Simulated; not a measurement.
# Cu4La4Mg2, a composed functional: a self-consistent calculation at fixed positions

Program: an electronic-structure code (development build), plane waves with its own PAW datasets. The cell is a slab in vacuum. It was generated, and needn't be a real material.

## Input

Lengths are in Å, energies in eV and positions fractional. Keys for the starting density, mixing and convergence are left out.

```yaml
crystal:
  lattice:
    - [7.963324, 0.0, 0.0]
    - [-0.035893, -7.675901, 0.0]
    - [0.0, 0.0, 19.25713366]
  atoms:
    - { symbol: Cu, position: [0.8568, 0.367058, 0.54993972] }
    - { symbol: Cu, position: [0.376917, 0.066168, 0.55860513] }
    - { symbol: Cu, position: [0.096164, 0.607665, 0.53844829] }
    - { symbol: Cu, position: [0.62574, 0.865059, 0.55059618] }
    - { symbol: La, position: [0.69757, 0.170359, 0.45183718] }
    - { symbol: La, position: [0.171407, 0.317416, 0.44340119] }
    - { symbol: La, position: [0.319013, 0.834648, 0.44139487] }
    - { symbol: La, position: [0.810771, 0.633531, 0.44404046] }
    - { symbol: Mg, position: [0.003822, 0.968441, 0.5401891] }
    - { symbol: Mg, position: [0.486257, 0.456925, 0.53497267] }
kpoints:
  mp_grid: { grid: [3, 3, 1], shift: [0.0, 0.5, 0.0] }
magnetization:
  spin_polarized: false
scf:
  occupations: { method: fermi_dirac }
  lower_state_search: "off"
hamiltonian:
  pseudopotentials: { kind: paw }
  xc:
    exchange: { pbe: { weight: 1.0, kappa: 0.792, mu: 0.113 } }
    correlation: { pbe: { weight: 1.0, beta: 0.078 } }
efield:
  axis: 3
  dipole_correction: true
basis:
  ecutwfc: 420
```

## Result

- Free energy: -54649.2311 eV per cell, -5464.9231 eV per atom (its zero depends on the PAW datasets)
- Energy extrapolated to zero smearing: -54648.9807 eV per cell
- Valence electrons: 140
- k-points at the start of the run: 5
- Spin: not polarised

Electrons near each atom are the smooth valence density's integral over a sphere (radii in Å: Cu 1.40, La 1.40, Mg 1.40). The spheres may overlap, only waves up to 11 Å⁻¹ are summed, and the values aren't ionic charges.

| Atom | Electrons |
|---|---|
| Cu 1 | 18.33 |
| Cu 2 | 18.22 |
| Cu 3 | 18.30 |
| Cu 4 | 18.24 |
| La 5 | 8.20 |
| La 6 | 8.15 |
| La 7 | 8.15 |
| La 8 | 8.18 |
| Mg 9 | 8.80 |
| Mg 10 | 8.81 |

Long-wave Fourier components of the smooth valence density, as its integral over the cell times exp(-iG·r), in electrons:

| h k l | d, Å | Re | Im |
|---|---|---|---|
| 0 0 1 | 19.257 | -131 | 13.3 |
| 0 0 2 | 9.629 | 107 | -26.7 |
| 1 0 0 | 7.963 | 1.48 | 3.96 |
| 0 1 0 | 7.676 | 1.56 | 1.82 |
| 1 0 1 | 7.359 | -3.22 | -5.61 |
| 1 0 -1 | 7.359 | -0.39 | -2.14 |
| 0 1 1 | 7.130 | -1.14 | 1.37 |
| 0 1 -1 | 7.130 | -0.64 | -5.26 |
| 0 0 3 | 6.419 | -73.8 | 39.1 |
| 1 0 2 | 6.136 | 5.29 | 6.47 |
| 1 0 -2 | 6.136 | 0.16 | 0.73 |
| 0 1 2 | 6.002 | -0.28 | -3.48 |
| 0 1 -2 | 6.002 | -1.65 | 7.98 |
| 1 -1 0 | 5.539 | -30.3 | -4.96 |

This state isn't known to be the ground state.
